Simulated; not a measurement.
# TbAu2In, PBE0: a self-consistent calculation at fixed positions

Program: an electronic-structure code (development build), plane waves with its own PAW datasets. The cell is a known structure type with other elements put in, at an estimated volume. It was generated, and needn't be a real material.

## Input

Lengths are in Å, energies in eV and positions fractional. Keys for the starting density, mixing and convergence are left out.

```yaml
crystal:
  lattice:
    - [0.0, 3.471182, 3.471182]
    - [3.471182, 0.0, 3.471182]
    - [3.471182, 3.471182, 0.0]
  atoms:
    - { symbol: Tb, position: [0.5, 0.5, 0.5], spin: 6.0 }
    - { symbol: Au, position: [0.25, 0.25, 0.25] }
    - { symbol: Au, position: [0.75, 0.75, 0.75] }
    - { symbol: In, position: [0.0, 0.0, 0.0] }
kpoints:
  mp_grid: { grid: [3, 3, 3], shift: [0, 0, 0] }
magnetization:
  spin_polarized: true
scf:
  occupations: { method: fermi_dirac }
hamiltonian:
  pseudopotentials: { kind: paw }
  xc: pbe0
basis:
  ecutwfc: 420
```

## Result

The hybrid ran on the mesh above. Its free energy and density were then corrected to a 5×5×5 mesh, by adding the change that a PBE run showed between the two meshes.

- Free energy: -41846.4630 eV per cell, -10461.6158 eV per atom (its zero depends on the PAW datasets)
- Valence electrons: 70
- Spin: collinear
- Total spin moment of the cell: about 6.3 μB

Electrons near each atom are the smooth valence density's integral over a sphere (radii in Å: Tb 1.40, Au 1.40, In 1.40). The spheres may overlap, only waves up to 11 Å⁻¹ are summed, and the values aren't ionic charges. The spin moments are the program's own, from other spheres that don't overlap.

| Atom | Electrons | Spin moment, μB |
|---|---|---|
| Tb 1 | 16.70 | 6.14 |
| Au 2 | 17.91 | 0.03 |
| Au 3 | 17.91 | 0.03 |
| In 4 | 11.44 | 0.02 |

Long-wave Fourier components of the smooth valence density, as its integral over the cell times exp(-iG·r), in electrons:

| h k l | d, Å | Re | Im |
|---|---|---|---|
| 0 1 0 | 4.008 | -4.50 | 0.00 |
| 1 0 0 | 4.008 | -4.51 | 0.00 |
| 0 0 1 | 4.008 | -4.49 | 0.00 |
| 1 1 1 | 4.008 | -4.49 | 0.00 |
| 1 1 0 | 3.471 | -5.17 | 0.00 |
| 0 1 1 | 3.471 | -5.17 | 0.00 |
| 1 0 1 | 3.471 | -5.17 | 0.00 |
| 1 2 1 | 2.454 | 34.7 | 0.00 |
| 1 -1 0 | 2.454 | 34.6 | 0.00 |
| 2 1 1 | 2.454 | 34.6 | 0.00 |
| 0 1 -1 | 2.454 | 34.7 | 0.00 |
| 1 0 -1 | 2.454 | 34.6 | 0.00 |
| 1 1 2 | 2.454 | 34.7 | 0.00 |
| 0 2 1 | 2.093 | -2.99 | 0.00 |

This state isn't known to be the ground state. A hybrid can settle in a wrong state on a partly filled d or f shell, so these values are doubtful.
